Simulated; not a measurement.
# B6C4Y4, a composed functional: a self-consistent calculation at fixed positions

Program: an electronic-structure code (development build), plane waves with its own PAW datasets. The cell is strained, with displaced atoms. It was generated, and needn't be a real material.

## Input

Lengths are in Å, energies in eV and positions fractional. Keys for the starting density, mixing and convergence are left out.

```yaml
crystal:
  lattice:
    - [3.30829, -0.024675, 3.461343]
    - [1.708357, -6.600412, -0.004066]
    - [3.30392, -0.030047, -3.457245]
  atoms:
    - { symbol: B, position: [0.003931, 0.003181, 0.004464] }
    - { symbol: B, position: [0.476057, 0.001703, 0.48786] }
    - { symbol: C, position: [0.034716, 0.800126, 0.031351] }
    - { symbol: C, position: [0.524275, 0.792133, 0.539769] }
    - { symbol: C, position: [0.448274, 0.210888, 0.455398] }
    - { symbol: C, position: [0.966818, 0.199156, 0.968457] }
    - { symbol: B, position: [0.100246, 0.572945, 0.095657] }
    - { symbol: B, position: [0.616876, 0.573216, 0.640613] }
    - { symbol: B, position: [0.404919, 0.438565, 0.393353] }
    - { symbol: B, position: [0.914944, 0.439401, 0.895154] }
    - { symbol: "Y", position: [0.45575, 0.283096, 0.944675] }
    - { symbol: "Y", position: [0.933415, 0.269827, 0.442601] }
    - { symbol: "Y", position: [0.083834, 0.720571, 0.573278] }
    - { symbol: "Y", position: [0.57681, 0.717647, 0.043617] }
kpoints:
  mp_grid: { grid: [4, 3, 4], shift: [0.5, 0.5, 0.5] }
magnetization:
  spin_polarized: false
scf:
  occupations: { method: fermi_dirac }
  lower_state_search: "off"
hamiltonian:
  pseudopotentials: { kind: paw }
  xc: { exchange: { pbe: 0.55, slater: 0.45 }, correlation: pbesol }
basis:
  ecutwfc: 420
```

## Result

- Free energy: -17060.4411 eV per cell, -1218.6029 eV per atom (its zero depends on the PAW datasets)
- Energy extrapolated to zero smearing: -17060.3845 eV per cell
- Valence electrons: 78
- k-points at the start of the run: 24
- Spin: not polarised

Electrons near each atom are the smooth valence density's integral over a sphere (radii in Å: B 1.15, C 1.06, Y 1.40). The spheres may overlap, only waves up to 11 Å⁻¹ are summed, and the values aren't ionic charges.

| Atom | Electrons |
|---|---|
| B 1 | 4.30 |
| B 2 | 3.97 |
| C 3 | 4.49 |
| C 4 | 4.50 |
| C 5 | 4.44 |
| C 6 | 4.49 |
| B 7 | 3.55 |
| B 8 | 3.61 |
| B 9 | 3.41 |
| B 10 | 3.50 |
| Y 11 | 9.32 |
| Y 12 | 9.27 |
| Y 13 | 9.37 |
| Y 14 | 9.38 |

Long-wave Fourier components of the smooth valence density, as its integral over the cell times exp(-iG·r), in electrons:

| h k l | d, Å | Re | Im |
|---|---|---|---|
| 0 1 0 | 6.586 | -6.94 | 0.21 |
| 1 0 0 | 4.697 | -0.24 | -0.18 |
| 0 0 1 | 4.689 | 1.16 | 1.42 |
| 1 1 0 | 4.220 | 1.99 | -0.45 |
| 0 1 1 | 4.220 | -2.80 | -0.32 |
| 1 -1 0 | 3.522 | 0.06 | -0.44 |
| 0 1 -1 | 3.516 | 1.12 | 1.42 |
| 1 0 -1 | 3.459 | -3.30 | 2.17 |
| 0 2 0 | 3.293 | -23.5 | -1.03 |
| 1 1 1 | 3.219 | -1.71 | 1.25 |
| 1 0 1 | 3.194 | -2.05 | 1.97 |
| 1 -1 -1 | 3.064 | 6.21 | -0.35 |
| 1 1 -1 | 3.061 | 2.89 | 0.24 |
| 0 2 1 | 2.975 | 0.71 | -0.47 |

This state isn't known to be the ground state.
